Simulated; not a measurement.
# SbSm, PBE: a self-consistent calculation at fixed positions

Program: an electronic-structure code (development build), plane waves with its own PAW datasets. The cell matches entry 1539144 of the Crystallography Open Database, at 1.004 times its volume per atom.

## Input

Lengths are in Å, energies in eV and positions fractional. Keys for the starting density, mixing and convergence are left out.

```yaml
crystal:
  lattice:
    - [0.0, 3.124688, 3.124688]
    - [3.124688, 0.0, 3.124688]
    - [3.124688, 3.124688, 0.0]
  atoms:
    - { symbol: Sb, position: [0.0, 0.0, 0.0] }
    - { symbol: Sm, position: [0.5, 0.5, 0.5] }
kpoints:
  mp_grid: { grid: [5, 5, 5], shift: [0.0, 0.0, 0.0] }
magnetization:
  spin_polarized: false
scf:
  occupations: { method: fermi_dirac }
  lower_state_search: "off"
hamiltonian:
  pseudopotentials: { kind: paw }
  xc: pbe
basis:
  ecutwfc: 420
```

## Result

- Free energy: -14726.6821 eV per cell, -7363.3410 eV per atom (its zero depends on the PAW datasets)
- Energy extrapolated to zero smearing: -14726.2686 eV per cell
- Valence electrons: 31
- k-points at the start of the run: 10
- Spin: not polarised

Electrons near each atom are the smooth valence density's integral over a sphere (radii in Å: Sb 1.40, Sm 1.40). The spheres may overlap, only waves up to 11 Å⁻¹ are summed, and the values aren't ionic charges.

| Atom | Electrons |
|---|---|
| Sb 1 | 13.28 |
| Sm 2 | 13.68 |

Long-wave Fourier components of the smooth valence density, as its integral over the cell times exp(-iG·r), in electrons:

| h k l | d, Å | Re | Im |
|---|---|---|---|
| 0 0 1 | 3.608 | 0.15 | 0.00 |
| 0 1 0 | 3.608 | 0.15 | 0.00 |
| 1 0 0 | 3.608 | 0.15 | 0.00 |
| 1 1 1 | 3.608 | 0.15 | 0.00 |
| 0 1 1 | 3.125 | 18.2 | 0.00 |
| 1 0 1 | 3.125 | 18.2 | 0.00 |
| 1 1 0 | 3.125 | 18.2 | 0.00 |
| 0 1 -1 | 2.209 | 12.5 | 0.00 |
| 1 0 -1 | 2.209 | 12.5 | 0.00 |
| 1 1 2 | 2.209 | 12.5 | 0.00 |
| 1 2 1 | 2.209 | 12.5 | 0.00 |
| 1 -1 0 | 2.209 | 12.5 | 0.00 |
| 2 1 1 | 2.209 | 12.5 | 0.00 |
| 0 1 2 | 1.884 | 0.77 | 0.00 |

This state isn't known to be the ground state.
